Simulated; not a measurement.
# PBO4, r2SCAN: a self-consistent calculation at fixed positions

Program: an electronic-structure code (development build), plane waves with its own PAW datasets. The cell is strained, with displaced atoms. It was generated, and needn't be a real material.

## Input

Lengths are in Å, energies in eV and positions fractional. Keys for the starting density, mixing and convergence are left out.

```yaml
crystal:
  lattice:
    - [-0.003626, 4.357257, -8.0e-05]
    - [4.322669, -0.003626, 0.00057]
    - [2.159085, 2.176877, -3.324922]
  atoms:
    - { symbol: P, position: [0.009683, 0.018119, 0.967224] }
    - { symbol: B, position: [0.754279, 0.264018, 0.481081] }
    - { symbol: O, position: [0.378883, 0.251383, 0.748328] }
    - { symbol: O, position: [0.747538, 0.095012, 0.251157] }
    - { symbol: O, position: [0.887512, 0.986067, 0.749903] }
    - { symbol: O, position: [0.025705, 0.640069, 0.238921] }
kpoints:
  mp_grid: { grid: [5, 5, 5], shift: [0.0, 0.0, 0.5] }
magnetization:
  spin_polarized: false
scf:
  occupations: { method: fermi_dirac, width: 0.0125 }
  lower_state_search: "off"
hamiltonian:
  pseudopotentials: { kind: paw }
  xc: r2scan
basis:
  ecutwfc: 500
```

## Result

- Free energy: -3192.8278 eV per cell, -532.1380 eV per atom (its zero depends on the PAW datasets)
- Energy extrapolated to zero smearing: -3192.8278 eV per cell
- Valence electrons: 32
- k-points at the start of the run: 63
- Spin: not polarised

Electrons near each atom are the smooth valence density's integral over a sphere (radii in Å: P 1.39, B 1.15, O 0.95). The spheres may overlap, only waves up to 11 Å⁻¹ are summed, and the values aren't ionic charges.

| Atom | Electrons |
|---|---|
| P 1 | 11.82 |
| B 2 | 4.23 |
| O 3 | 6.17 |
| O 4 | 6.15 |
| O 5 | 6.18 |
| O 6 | 6.06 |

Long-wave Fourier components of the smooth valence density, as its integral over the cell times exp(-iG·r), in electrons:

| h k l | d, Å | Re | Im |
|---|---|---|---|
| 1 0 1 | 3.645 | 6.97 | -5.77 |
| 1 0 0 | 3.645 | 7.17 | 5.22 |
| 0 1 0 | 3.625 | 7.80 | -5.05 |
| 0 1 1 | 3.624 | 7.36 | 5.85 |
| 0 0 1 | 3.325 | 0.85 | 0.20 |
| 1 -1 0 | 3.071 | 1.35 | 0.12 |
| 1 1 1 | 3.066 | 1.53 | 0.17 |
| 1 -1 1 | 2.256 | 2.08 | 10.4 |
| 1 -1 -1 | 2.256 | -0.09 | -10.5 |
| 1 1 0 | 2.254 | 1.47 | 11.1 |
| 1 1 2 | 2.254 | 1.39 | -10.7 |
| 2 0 1 | 2.179 | -6.66 | 0.91 |
| 0 2 1 | 2.161 | -6.02 | -0.93 |
| 1 0 2 | 1.976 | -3.01 | -2.33 |

This state isn't known to be the ground state.
